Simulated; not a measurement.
# Cs2CdF6K, r2SCAN: a self-consistent calculation at fixed positions

Program: an electronic-structure code (development build), plane waves with its own PAW datasets. The cell is a known structure type with other elements put in, then strained and with its atoms displaced. It was generated, and needn't be a real material.

## Input

Lengths are in Å, energies in eV and positions fractional. Keys for the starting density, mixing and convergence are left out.

```yaml
crystal:
  lattice:
    - [-0.036936, 4.466117, 4.362554]
    - [4.56942, -0.124374, 4.449992]
    - [4.577654, 4.56179, -0.132609]
  atoms:
    - { symbol: Cs, position: [0.248966, 0.261561, 0.239368] }
    - { symbol: Cs, position: [0.738221, 0.755379, 0.752304] }
    - { symbol: Cd, position: [0.99117, 0.011809, 0.994008] }
    - { symbol: F, position: [0.783617, 0.226598, 0.214558] }
    - { symbol: F, position: [0.225315, 0.775117, 0.222267] }
    - { symbol: F, position: [0.23293, 0.77896, 0.772593] }
    - { symbol: F, position: [0.777637, 0.227262, 0.775376] }
    - { symbol: F, position: [0.226958, 0.216067, 0.790257] }
    - { symbol: F, position: [0.779242, 0.788525, 0.210879] }
    - { symbol: K, position: [0.505789, 0.503202, 0.496411] }
kpoints:
  mp_grid: { grid: [4, 4, 4], shift: [0.5, 0.5, 0.0] }
magnetization:
  spin_polarized: false
scf:
  occupations: { method: fermi_dirac, width: 0.1217 }
  lower_state_search: "off"
hamiltonian:
  pseudopotentials: { kind: paw }
  xc: r2scan
basis:
  ecutwfc: 500
```

## Result

- Free energy: -26048.6869 eV per cell, -2604.8687 eV per atom (its zero depends on the PAW datasets)
- Energy extrapolated to zero smearing: -26048.5612 eV per cell
- Valence electrons: 89
- k-points at the start of the run: 32
- Spin: not polarised

Electrons near each atom are the smooth valence density's integral over a sphere (radii in Å: Cs 1.40, Cd 1.40, F 0.96, K 1.40). The spheres may overlap, only waves up to 11 Å⁻¹ are summed, and the values aren't ionic charges.

| Atom | Electrons |
|---|---|
| Cs 1 | 6.69 |
| Cs 2 | 6.69 |
| Cd 3 | 19.41 |
| F 4 | 6.73 |
| F 5 | 6.70 |
| F 6 | 6.71 |
| F 7 | 6.74 |
| F 8 | 6.73 |
| F 9 | 6.74 |
| K 10 | 7.91 |

Long-wave Fourier components of the smooth valence density, as its integral over the cell times exp(-iG·r), in electrons:

| h k l | d, Å | Re | Im |
|---|---|---|---|
| 0 0 1 | 5.341 | 18.3 | 0.59 |
| 0 1 0 | 5.327 | 16.8 | -1.17 |
| 1 0 0 | 5.190 | 15.9 | 0.97 |
| 1 1 1 | 5.134 | 16.7 | 0.38 |
| 0 1 1 | 4.592 | 25.9 | -0.80 |
| 1 0 1 | 4.572 | 25.7 | 0.28 |
| 1 1 0 | 4.468 | 26.1 | -1.25 |
| 0 1 -1 | 3.276 | 16.7 | -2.75 |
| 1 -1 0 | 3.251 | 15.8 | 2.70 |
| 1 1 2 | 3.229 | 16.0 | 0.43 |
| 1 0 -1 | 3.219 | 16.3 | 1.00 |
| 1 2 1 | 3.186 | 16.0 | -0.46 |
| 2 1 1 | 3.121 | 15.2 | 0.88 |
| 1 -1 1 | 2.793 | 7.79 | 2.06 |

This state isn't known to be the ground state.
